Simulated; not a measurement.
# Dy6Sb2O6, a composed functional: a self-consistent calculation at fixed positions

Program: an electronic-structure code (development build), plane waves with its own PAW datasets. The cell is a known structure type with other elements put in, at an estimated volume. It was generated, and needn't be a real material.

## Input

Lengths are in Å, energies in eV and positions fractional. Keys for the starting density, mixing and convergence are left out.

```yaml
crystal:
  lattice:
    - [0.0, 3.843164, 0.0]
    - [6.485539, -1.921582, 0.0]
    - [-0.986209, 1.921582, -10.209091]
  atoms:
    - { symbol: Dy, position: [0.11901, 0.79415, 0.55613] }
    - { symbol: Dy, position: [0.88099, 0.20585, 0.44387] }
    - { symbol: Dy, position: [0.34352, 0.89398, 0.20694] }
    - { symbol: Dy, position: [0.65648, 0.10602, 0.79306] }
    - { symbol: Dy, position: [0.87253, 0.64543, 0.90037] }
    - { symbol: Dy, position: [0.12747, 0.35457, 0.09963] }
    - { symbol: Sb, position: [0.38089, 0.44292, 0.68114] }
    - { symbol: Sb, position: [0.61911, 0.55708, 0.31886] }
    - { symbol: O, position: [0.311, 0.0315, 0.4095] }
    - { symbol: O, position: [0.689, 0.9685, 0.5905] }
    - { symbol: O, position: [0.3367, 0.6878, 0.0144] }
    - { symbol: O, position: [0.6633, 0.3122, 0.9856] }
    - { symbol: O, position: [0.9358, 0.0679, 0.1963] }
    - { symbol: O, position: [0.0642, 0.9321, 0.8037] }
kpoints:
  mp_grid: { grid: [5, 3, 2], shift: [0.0, 0.0, 0.0] }
magnetization:
  spin_polarized: false
scf:
  occupations: { method: fermi_dirac }
  lower_state_search: "off"
hamiltonian:
  pseudopotentials: { kind: paw }
  xc:
    exchange: { pbe: { weight: 1.0, kappa: 0.667, mu: 0.1987 } }
    correlation: pbe
basis:
  ecutwfc: 420
```

## Result

- Free energy: -79775.4405 eV per cell, -5698.2457 eV per atom (its zero depends on the PAW datasets)
- Energy extrapolated to zero smearing: -79773.3786 eV per cell
- Valence electrons: 186
- k-points at the start of the run: 16
- Spin: not polarised

Electrons near each atom are the smooth valence density's integral over a sphere (radii in Å: Dy 1.40, Sb 1.40, O 0.95). The spheres may overlap, only waves up to 11 Å⁻¹ are summed, and the values aren't ionic charges.

| Atom | Electrons |
|---|---|
| Dy 1 | 18.00 |
| Dy 2 | 18.00 |
| Dy 3 | 18.09 |
| Dy 4 | 18.09 |
| Dy 5 | 18.06 |
| Dy 6 | 18.06 |
| Sb 7 | 13.21 |
| Sb 8 | 13.21 |
| O 9 | 5.72 |
| O 10 | 5.72 |
| O 11 | 5.67 |
| O 12 | 5.67 |
| O 13 | 5.68 |
| O 14 | 5.68 |

Long-wave Fourier components of the smooth valence density, as its integral over the cell times exp(-iG·r), in electrons:

| h k l | d, Å | Re | Im |
|---|---|---|---|
| 0 0 1 | 10.209 | -0.97 | 0.00 |
| 0 1 0 | 6.455 | 8.37 | 0.00 |
| 0 1 -1 | 5.710 | -15.4 | 0.00 |
| 0 1 1 | 5.234 | -21.8 | 0.00 |
| 0 0 2 | 5.104 | -1.94 | 0.00 |
| 0 1 -2 | 4.206 | -14.4 | 0.00 |
| 0 1 2 | 3.829 | -12.5 | 0.00 |
| 1 0 0 | 3.642 | 10.1 | 0.00 |
| 1 -1 1 | 3.642 | 10.1 | 0.00 |
| 1 0 1 | 3.608 | -17.9 | 0.00 |
| 1 -1 0 | 3.608 | -17.9 | 0.00 |
| 0 0 3 | 3.403 | -20.4 | 0.00 |
| 1 0 -1 | 3.277 | 16.3 | 0.00 |
| 1 -1 2 | 3.277 | 16.3 | 0.00 |

This state isn't known to be the ground state.
